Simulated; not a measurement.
# Co2O4Au4, PBE: a self-consistent calculation at fixed positions

Program: an electronic-structure code (development build), plane waves with its own PAW datasets. The cell is a known structure type with other elements put in, at an estimated volume. It was generated, and needn't be a real material.

## Input

Lengths are in Å, energies in eV and positions fractional. Keys for the starting density, mixing and convergence are left out.

```yaml
crystal:
  lattice:
    - [0.0, 5.72575056, 0.0]
    - [2.47934459, -1.43143764, 0.0]
    - [-0.82644223, 1.43143764, -7.88722258]
  atoms:
    - { symbol: Co, position: [0.0, 0.0, 0.0] }
    - { symbol: Co, position: [0.5, 0.0, 0.0] }
    - { symbol: O, position: [0.1947, 0.6521, 0.8733] }
    - { symbol: O, position: [0.6947, 0.6521, 0.8733] }
    - { symbol: O, position: [0.3053, 0.3479, 0.1267] }
    - { symbol: O, position: [0.8053, 0.3479, 0.1267] }
    - { symbol: Au, position: [0.39555, 0.22333, 0.64113] }
    - { symbol: Au, position: [0.89555, 0.22333, 0.64113] }
    - { symbol: Au, position: [0.10445, 0.77667, 0.35887] }
    - { symbol: Au, position: [0.60445, 0.77667, 0.35887] }
kpoints:
  mp_grid: { grid: [4, 7, 3], shift: [0.5, 0.0, 0.5] }
magnetization:
  spin_polarized: false
scf:
  occupations: { method: fermi_dirac }
hamiltonian:
  pseudopotentials: { kind: paw }
  xc: pbe
basis:
  ecutwfc: 420
```

## Result

- Free energy: -65111.8827 eV per cell, -6511.1883 eV per atom (its zero depends on the PAW datasets)
- Energy extrapolated to zero smearing: -65111.8156 eV per cell
- Valence electrons: 134
- k-points at the start of the run: 42
- Spin: not polarised

Electrons near each atom are the smooth valence density's integral over a sphere (radii in Å: Co 1.39, O 0.95, Au 1.40). The spheres may overlap, only waves up to 11 Å⁻¹ are summed, and the values aren't ionic charges.

| Atom | Electrons |
|---|---|
| Co 1 | 17.77 |
| Co 2 | 17.77 |
| O 3 | 5.68 |
| O 4 | 5.68 |
| O 5 | 5.68 |
| O 6 | 5.68 |
| Au 7 | 17.92 |
| Au 8 | 17.92 |
| Au 9 | 17.92 |
| Au 10 | 17.92 |

Long-wave Fourier components of the smooth valence density, as its integral over the cell times exp(-iG·r), in electrons:

| h k l | d, Å | Re | Im |
|---|---|---|---|
| 0 0 1 | 7.887 | 3.79 | 0.00 |
| 0 0 2 | 3.944 | 16.4 | 0.00 |
| 0 0 3 | 2.629 | 48.0 | 0.00 |
| 0 1 0 | 2.466 | 20.1 | 0.00 |
| 2 0 0 | 2.466 | 20.6 | 0.00 |
| 2 -1 1 | 2.466 | 20.6 | 0.00 |
| 0 1 -1 | 2.427 | -7.75 | 0.00 |
| 2 0 1 | 2.427 | -13.2 | 0.00 |
| 2 -1 0 | 2.427 | -13.1 | 0.00 |
| 0 1 1 | 2.287 | 30.2 | 0.00 |
| 2 0 -1 | 2.287 | 27.6 | 0.00 |
| 2 -1 2 | 2.287 | 27.6 | 0.00 |
| 0 1 -2 | 2.196 | 62.5 | 0.00 |
| 2 0 2 | 2.196 | 58.9 | 0.00 |

This state isn't known to be the ground state.
